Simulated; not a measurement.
# Ag4Ni2O8, a composed functional: a self-consistent calculation at fixed positions

Program: an electronic-structure code (development build), plane waves with its own PAW datasets. The cell is a known structure type with other elements put in, at an estimated volume. It was generated, and needn't be a real material.

## Input

Lengths are in Å, energies in eV and positions fractional. Keys for the starting density, mixing and convergence are left out.

```yaml
crystal:
  lattice:
    - [0.0, 4.53972714, 4.53972714]
    - [4.53972714, 0.0, 4.53972714]
    - [4.53972714, 4.53972714, 0.0]
  atoms:
    - { symbol: Ag, position: [0.5, 0.5, 0.5] }
    - { symbol: Ag, position: [0.0, 0.5, 0.5] }
    - { symbol: Ag, position: [0.5, 0.5, 0.0] }
    - { symbol: Ag, position: [0.5, 0.0, 0.5] }
    - { symbol: Ni, position: [0.125, 0.125, 0.125] }
    - { symbol: Ni, position: [0.875, 0.875, 0.875] }
    - { symbol: O, position: [0.23064, 0.23064, 0.23064] }
    - { symbol: O, position: [0.19192, 0.76936, 0.76936] }
    - { symbol: O, position: [0.23064, 0.23064, 0.80808] }
    - { symbol: O, position: [0.76936, 0.19192, 0.76936] }
    - { symbol: O, position: [0.80808, 0.23064, 0.23064] }
    - { symbol: O, position: [0.76936, 0.76936, 0.76936] }
    - { symbol: O, position: [0.23064, 0.80808, 0.23064] }
    - { symbol: O, position: [0.76936, 0.76936, 0.19192] }
kpoints:
  mp_grid: { grid: [4, 4, 4], shift: [0.0, 0.0, 0.0] }
magnetization:
  spin_polarized: false
scf:
  occupations: { method: fermi_dirac, width: 0.0169 }
  lower_state_search: "off"
hamiltonian:
  pseudopotentials: { kind: paw }
  xc:
    exchange: { pbe: { weight: 1.0, kappa: 0.747, mu: 0.2369 } }
    correlation: { pbe: { weight: 1.0, beta: 0.0451 } }
basis:
  ecutwfc: 420
```

## Result

- Free energy: -46689.5575 eV per cell, -3334.9684 eV per atom (its zero depends on the PAW datasets)
- Energy extrapolated to zero smearing: -46689.5497 eV per cell
- Valence electrons: 160
- k-points at the start of the run: 8
- Spin: not polarised

Electrons near each atom are the smooth valence density's integral over a sphere (radii in Å: Ag 1.40, Ni 1.38, O 0.95). The spheres may overlap, only waves up to 11 Å⁻¹ are summed, and the values aren't ionic charges.

| Atom | Electrons |
|---|---|
| Ag 1 | 17.83 |
| Ag 2 | 17.83 |
| Ag 3 | 17.83 |
| Ag 4 | 17.83 |
| Ni 5 | 20.36 |
| Ni 6 | 20.36 |
| O 7 | 5.59 |
| O 8 | 5.59 |
| O 9 | 5.59 |
| O 10 | 5.59 |
| O 11 | 5.59 |
| O 12 | 5.59 |
| O 13 | 5.59 |
| O 14 | 5.59 |

Long-wave Fourier components of the smooth valence density, as its integral over the cell times exp(-iG·r), in electrons:

| h k l | d, Å | Re | Im |
|---|---|---|---|
| 0 0 1 | 5.242 | -2.12 | 0.00 |
| 0 1 0 | 5.242 | -2.12 | 0.00 |
| 1 0 0 | 5.242 | -2.12 | 0.00 |
| 1 1 1 | 5.242 | 2.12 | 0.00 |
| 0 1 -1 | 3.210 | 29.4 | 0.00 |
| 1 0 -1 | 3.210 | 29.4 | 0.00 |
| 1 1 2 | 3.210 | -29.4 | 0.00 |
| 1 -1 0 | 3.210 | 29.4 | 0.00 |
| 1 2 1 | 3.210 | -29.4 | 0.00 |
| 2 1 1 | 3.210 | -29.4 | 0.00 |
| 0 1 2 | 2.738 | -43.7 | 0.00 |
| 0 2 1 | 2.738 | -43.7 | 0.00 |
| 1 0 2 | 2.738 | -43.7 | 0.00 |
| 1 1 -1 | 2.738 | 43.7 | 0.00 |

This state isn't known to be the ground state.
